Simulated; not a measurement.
# CH3Cl, PBE: a self-consistent calculation at fixed positions

Program: an electronic-structure code (development build), plane waves with its own PAW datasets. The system is an isolated atom, molecule or cluster in a periodic box.

## Input

Lengths are in Å, energies in eV and positions fractional. Keys for the starting density, mixing and convergence are left out.

```yaml
crystal:
  lattice:
    - [11.048249, 0.0, 0.0]
    - [0.0, 11.412396, 0.0]
    - [0.0, 0.0, 10.877716]
  atoms:
    - { symbol: C, position: [0.511055494, 0.541307603, 0.499352474] }
    - { symbol: H, position: [0.548658547, 0.585959991, 0.578229973] }
    - { symbol: H, position: [0.535195398, 0.597990247, 0.421770027] }
    - { symbol: Cl, position: [0.584740106, 0.402009753, 0.485132996] }
    - { symbol: H, position: [0.415259894, 0.533253666, 0.503971059] }
kpoints:
  mp_grid: { grid: [1, 1, 1], shift: [0.0, 0.0, 0.0] }
magnetization:
  spin_polarized: false
scf:
  occupations: { method: fermi_dirac }
  lower_state_search: "off"
hamiltonian:
  pseudopotentials: { kind: paw }
  xc: pbe
basis:
  ecutwfc: 420
```

## Result

- Free energy: -1379.1960 eV per cell, -275.8392 eV per atom (its zero depends on the PAW datasets)
- Energy extrapolated to zero smearing: -1379.1960 eV per cell
- Valence electrons: 14
- k-points at the start of the run: 1
- Spin: not polarised

Electrons near each atom are the smooth valence density's integral over a sphere (radii in Å: C 1.06, H 0.66, Cl 1.28). The spheres may overlap, only waves up to 11 Å⁻¹ are summed, and the values aren't ionic charges.

| Atom | Electrons |
|---|---|
| C 1 | 4.50 |
| H 2 | 0.89 |
| H 3 | 0.87 |
| Cl 4 | 6.32 |
| H 5 | 0.91 |

Long-wave Fourier components of the smooth valence density, as its integral over the cell times exp(-iG·r), in electrons:

| h k l | d, Å | Re | Im |
|---|---|---|---|
| 0 1 0 | 11.412 | -11.7 | -1.77 |
| 1 0 0 | 11.048 | -12.2 | 3.72 |
| 0 0 1 | 10.878 | -13.1 | -0.62 |
| 1 1 0 | 7.938 | 11.9 | -1.71 |
| 1 -1 0 | 7.938 | 8.62 | -4.07 |
| 0 1 1 | 7.874 | 10.7 | 2.18 |
| 0 1 -1 | 7.874 | 11.3 | 1.24 |
| 1 0 1 | 7.751 | 11.7 | -2.92 |
| 1 0 -1 | 7.751 | 11.2 | -3.96 |
| 1 1 1 | 6.412 | -11.2 | 0.96 |
| 1 1 -1 | 6.412 | -11.2 | 2.08 |
| 1 -1 1 | 6.412 | -8.53 | 3.60 |
| 1 -1 -1 | 6.412 | -7.58 | 4.04 |
| 0 2 0 | 5.706 | 6.38 | 1.96 |

This state isn't known to be the ground state.
